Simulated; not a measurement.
# O3Te2Ni2La2, LDA: a self-consistent calculation at fixed positions

Program: an electronic-structure code (development build), plane waves with its own PAW datasets. The cell is a known structure type with other elements put in, at an estimated volume. It was generated, and needn't be a real material.

## Input

Lengths are in Å, energies in eV and positions fractional. Keys for the starting density, mixing and convergence are left out.

```yaml
crystal:
  lattice:
    - [0.0, 4.13805859, 0.0]
    - [4.13811881, 0.0, 0.0]
    - [2.0690599, 2.0690293, -9.36432908]
  atoms:
    - { symbol: O, position: [0.25, 0.75, 0.5] }
    - { symbol: O, position: [0.75, 0.25, 0.5] }
    - { symbol: O, position: [0.5, 0.5, 0.0] }
    - { symbol: Te, position: [0.09533, 0.09533, 0.80934] }
    - { symbol: Te, position: [0.90467, 0.90467, 0.19066] }
    - { symbol: Ni, position: [0.0, 0.5, 0.0] }
    - { symbol: Ni, position: [0.5, 0.0, 0.0] }
    - { symbol: La, position: [0.6837, 0.6837, 0.6326] }
    - { symbol: La, position: [0.3163, 0.3163, 0.3674] }
kpoints:
  mp_grid: { grid: [5, 5, 2], shift: [0.0, 0.0, 0.0] }
magnetization:
  spin_polarized: false
scf:
  occupations: { method: methfessel_paxton, width: 0.1546 }
hamiltonian:
  pseudopotentials: { kind: paw }
  xc: lda
basis:
  ecutwfc: 420
```

## Result

- Free energy: -39027.1428 eV per cell, -4336.3492 eV per atom (its zero depends on the PAW datasets)
- Energy extrapolated to zero smearing: -39027.1404 eV per cell
- Valence electrons: 108
- k-points at the start of the run: 26
- Spin: not polarised

Electrons near each atom are the smooth valence density's integral over a sphere (radii in Å: O 0.95, Te 1.40, Ni 1.38, La 1.40). The spheres may overlap, only waves up to 11 Å⁻¹ are summed, and the values aren't ionic charges.

| Atom | Electrons |
|---|---|
| O 1 | 5.64 |
| O 2 | 5.64 |
| O 3 | 5.54 |
| Te 4 | 14.28 |
| Te 5 | 14.28 |
| Ni 6 | 17.56 |
| Ni 7 | 17.56 |
| La 8 | 8.21 |
| La 9 | 8.21 |

Long-wave Fourier components of the smooth valence density, as its integral over the cell times exp(-iG·r), in electrons:

| h k l | d, Å | Re | Im |
|---|---|---|---|
| 0 0 1 | 9.364 | 26.8 | 0.00 |
| 0 0 2 | 4.682 | 28.1 | 0.00 |
| 0 1 0 | 4.041 | 9.23 | 0.00 |
| 0 1 1 | 4.041 | 9.23 | 0.00 |
| 1 0 0 | 4.041 | 9.23 | 0.00 |
| 1 0 1 | 4.041 | 9.23 | 0.00 |
| 0 1 2 | 3.449 | -0.10 | 0.00 |
| 0 1 -1 | 3.449 | -0.10 | 0.00 |
| 1 0 2 | 3.449 | -0.10 | 0.00 |
| 1 0 -1 | 3.449 | -0.10 | 0.00 |
| 0 0 3 | 3.121 | 12.2 | 0.00 |
| 1 1 1 | 2.926 | -5.34 | 0.00 |
| 1 -1 0 | 2.926 | -5.35 | 0.00 |
| 1 -1 1 | 2.793 | -11.8 | 0.00 |

This state isn't known to be the ground state.
